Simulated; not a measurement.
# Pb2Sb2O4Cl2, PBE: a self-consistent calculation at fixed positions

Program: an electronic-structure code (development build), plane waves with its own PAW datasets. The cell is strained, with displaced atoms. It was generated, and needn't be a real material.

## Input

Lengths are in Å, energies in eV and positions fractional. Keys for the starting density, mixing and convergence are left out.

```yaml
crystal:
  lattice:
    - [5.644645, 0.071924, 0.147247]
    - [2.74373, -6.154091, 0.088552]
    - [-0.143174, 0.013284, -5.578225]
  atoms:
    - { symbol: Pb, position: [0.386036, 0.228644, 0.731008] }
    - { symbol: Pb, position: [0.616315, 0.779922, 0.269334] }
    - { symbol: Sb, position: [0.069616, 0.812884, 0.746699] }
    - { symbol: Sb, position: [0.899824, 0.174367, 0.243833] }
    - { symbol: O, position: [0.24307, 0.998081, 0.006351] }
    - { symbol: O, position: [0.793729, 0.005587, 0.499932] }
    - { symbol: O, position: [0.77531, 0.998527, 0.997325] }
    - { symbol: O, position: [0.225901, 0.004297, 0.501145] }
    - { symbol: Cl, position: [0.743675, 0.491442, 0.77022] }
    - { symbol: Cl, position: [0.2404, 0.483311, 0.216074] }
kpoints:
  mp_grid: { grid: [4, 3, 3], shift: [0.5, 0.0, 0.5] }
magnetization:
  spin_polarized: false
scf:
  occupations: { method: fermi_dirac, width: 0.0486 }
  lower_state_search: "off"
hamiltonian:
  pseudopotentials: { kind: paw }
  xc: pbe
total_charge: -1
basis:
  ecutwfc: 420
```

## Result

- Free energy: -41202.6579 eV per cell, -4120.2658 eV per atom (its zero depends on the PAW datasets)
- Energy extrapolated to zero smearing: -41202.6413 eV per cell
- Valence electrons: 97
- k-points at the start of the run: 18
- Spin: not polarised

Electrons near each atom are the smooth valence density's integral over a sphere (radii in Å: Pb 1.40, Sb 1.40, O 0.95, Cl 1.28). The spheres may overlap, only waves up to 11 Å⁻¹ are summed, and the values aren't ionic charges.

| Atom | Electrons |
|---|---|
| Pb 1 | 11.88 |
| Pb 2 | 11.88 |
| Sb 3 | 13.05 |
| Sb 4 | 13.14 |
| O 5 | 5.58 |
| O 6 | 5.72 |
| O 7 | 5.68 |
| O 8 | 5.62 |
| Cl 9 | 6.21 |
| Cl 10 | 6.21 |

Long-wave Fourier components of the smooth valence density, as its integral over the cell times exp(-iG·r), in electrons:

| h k l | d, Å | Re | Im |
|---|---|---|---|
| 0 1 0 | 6.189 | 25.0 | -0.87 |
| 0 0 1 | 5.572 | -0.49 | 0.01 |
| 1 0 0 | 5.181 | 7.81 | 1.82 |
| 1 1 0 | 5.082 | 5.86 | 2.82 |
| 0 1 -1 | 4.153 | -0.90 | 1.16 |
| 0 1 1 | 4.129 | -2.91 | -1.76 |
| 1 0 -1 | 3.883 | -12.7 | -0.49 |
| 1 1 -1 | 3.850 | 15.2 | 0.17 |
| 1 0 1 | 3.712 | 13.7 | 0.44 |
| 1 1 1 | 3.666 | -13.6 | 0.14 |
| 1 -1 0 | 3.371 | 9.90 | -0.13 |
| 1 2 0 | 3.289 | 8.44 | -1.31 |
| 0 2 0 | 3.094 | -0.59 | 0.65 |
| 1 -1 -1 | 2.918 | -37.5 | -0.23 |

This state isn't known to be the ground state.
